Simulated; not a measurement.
# InN, a composed functional: a self-consistent calculation at fixed positions

Program: an electronic-structure code (development build), plane waves with its own PAW datasets. The cell is a known structure type with other elements put in, then strained and with its atoms displaced. It was generated, and needn't be a real material.

## Input

Lengths are in Å, energies in eV and positions fractional. Keys for the starting density, mixing and convergence are left out.

```yaml
crystal:
  lattice:
    - [0.035117, 2.375373, 2.461255]
    - [2.376705, -0.00685, 2.503223]
    - [2.330484, 2.371119, 0.039372]
  atoms:
    - { symbol: In, position: [0.042971, 0.993265, 0.938484] }
    - { symbol: "N", position: [0.492819, 0.479786, 0.532335] }
kpoints:
  mp_grid: { grid: [7, 6, 7], shift: [0.5, 0.0, 0.0] }
magnetization:
  spin_polarized: false
scf:
  occupations: { method: fermi_dirac, width: 0.0389 }
  lower_state_search: "off"
hamiltonian:
  pseudopotentials: { kind: paw }
  xc: { exchange: rpw86, correlation: pbe }
basis:
  ecutwfc: 420
```

## Result

- Free energy: -6033.7537 eV per cell, -3016.8768 eV per atom (its zero depends on the PAW datasets)
- Energy extrapolated to zero smearing: -6033.7536 eV per cell
- Valence electrons: 18
- k-points at the start of the run: 148
- Spin: not polarised

Electrons near each atom are the smooth valence density's integral over a sphere (radii in Å: In 1.40, N 1.02). The spheres may overlap, only waves up to 11 Å⁻¹ are summed, and the values aren't ionic charges.

| Atom | Electrons |
|---|---|
| In 1 | 11.50 |
| N 2 | 4.79 |

Long-wave Fourier components of the smooth valence density, as the integral over the cell of the density times exp(-iG·r), in electrons:

| h k l | d, Å | Re | Im |
|---|---|---|---|
| 0 1 0 | 2.796 | 3.80 | -0.12 |
| 1 1 1 | 2.785 | 3.68 | 1.22 |
| 1 0 0 | 2.732 | 3.47 | -1.99 |
| 0 0 1 | 2.725 | 3.28 | 3.25 |
| 1 1 0 | 2.462 | 8.87 | -0.93 |
| 1 0 1 | 2.377 | 8.64 | 0.27 |
| 0 1 1 | 2.335 | 7.99 | 2.24 |
| 1 2 1 | 1.724 | 5.17 | 0.90 |
| 0 1 -1 | 1.711 | 4.88 | -0.80 |
| 2 1 1 | 1.709 | 5.14 | -0.40 |
| 1 -1 0 | 1.670 | 4.75 | -1.21 |
| 1 0 -1 | 1.666 | 4.12 | -1.85 |
| 1 1 2 | 1.662 | 4.33 | 1.53 |
| 1 2 0 | 1.488 | 1.86 | -0.80 |

This state isn't known to be the ground state.
